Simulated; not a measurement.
# Y2Cl2Mo2O8, r2SCAN: a self-consistent calculation at fixed positions

Program: an electronic-structure code (development build), plane waves with its own PAW datasets. The cell is disordered. It was generated, and needn't be a real material.

## Input

Lengths are in Å, energies in eV and positions fractional. Keys for the starting density, mixing and convergence are left out.

```yaml
crystal:
  lattice:
    - [6.147806, 0.118261, 0.793032]
    - [-1.727283, 6.004422, 0.976032]
    - [-0.390985, -0.482178, 7.201163]
  atoms:
    - { symbol: "Y", position: [0.791146, 0.217303, 0.080081] }
    - { symbol: "Y", position: [0.865686, 0.994791, 0.626594] }
    - { symbol: Cl, position: [0.350605, 0.452784, 0.011436] }
    - { symbol: Cl, position: [0.64885, 0.492335, 0.738751] }
    - { symbol: Mo, position: [0.22332, 0.02249, 0.23611] }
    - { symbol: Mo, position: [0.361628, 0.050452, 0.799547] }
    - { symbol: O, position: [0.070304, 0.621145, 0.159134] }
    - { symbol: O, position: [0.506189, 0.714313, 0.197827] }
    - { symbol: O, position: [0.742699, 0.706975, 0.989859] }
    - { symbol: O, position: [0.493158, 0.400961, 0.293718] }
    - { symbol: O, position: [0.517198, 0.895727, 0.409015] }
    - { symbol: O, position: [0.217042, 0.766957, 0.559248] }
    - { symbol: O, position: [0.754033, 0.401198, 0.452728] }
    - { symbol: O, position: [0.279899, 0.321831, 0.522207] }
kpoints:
  mp_grid: { grid: [3, 3, 3], shift: [0.5, 0.5, 0.0] }
magnetization:
  spin_polarized: false
scf:
  occupations: { method: gaussian, width: 0.0867 }
  lower_state_search: "off"
hamiltonian:
  pseudopotentials: { kind: paw }
  xc: r2scan
basis:
  ecutwfc: 500
```

## Result

- Free energy: -24336.3863 eV per cell, -1738.3133 eV per atom (its zero depends on the PAW datasets)
- Energy extrapolated to zero smearing: -24336.3560 eV per cell
- Valence electrons: 112
- k-points at the start of the run: 14
- Spin: not polarised

Electrons near each atom are the smooth valence density's integral over a sphere (radii in Å: Y 1.40, Cl 1.28, Mo 1.40, O 0.95). The spheres may overlap, only waves up to 11 Å⁻¹ are summed, and the values aren't ionic charges.

| Atom | Electrons |
|---|---|
| Y 1 | 8.46 |
| Y 2 | 8.49 |
| Cl 3 | 6.06 |
| Cl 4 | 6.06 |
| Mo 5 | 11.86 |
| Mo 6 | 11.98 |
| O 7 | 5.27 |
| O 8 | 5.19 |
| O 9 | 5.28 |
| O 10 | 5.22 |
| O 11 | 5.30 |
| O 12 | 5.28 |
| O 13 | 5.25 |
| O 14 | 5.26 |

Long-wave Fourier components of the smooth valence density, as its integral over the cell times exp(-iG·r), in electrons:

| h k l | d, Å | Re | Im |
|---|---|---|---|
| 0 0 1 | 7.152 | -0.15 | -10.0 |
| 0 1 0 | 6.101 | 8.12 | -3.17 |
| 1 0 0 | 5.999 | -16.1 | -7.56 |
| 0 1 1 | 4.960 | -2.39 | 6.60 |
| 1 -1 0 | 4.915 | 3.80 | -14.1 |
| 1 0 1 | 4.841 | -5.72 | 3.61 |
| 1 0 -1 | 4.385 | 4.90 | 2.80 |
| 0 1 -1 | 4.377 | -6.82 | -5.39 |
| 1 -1 -1 | 4.087 | -1.73 | -3.26 |
| 1 -1 1 | 4.015 | 4.78 | 3.00 |
| 1 1 0 | 3.837 | 4.60 | -10.4 |
| 1 1 1 | 3.603 | -9.98 | -5.79 |
| 0 0 2 | 3.576 | -3.42 | -10.5 |
| 0 1 2 | 3.270 | -8.66 | 0.13 |

This state isn't known to be the ground state.
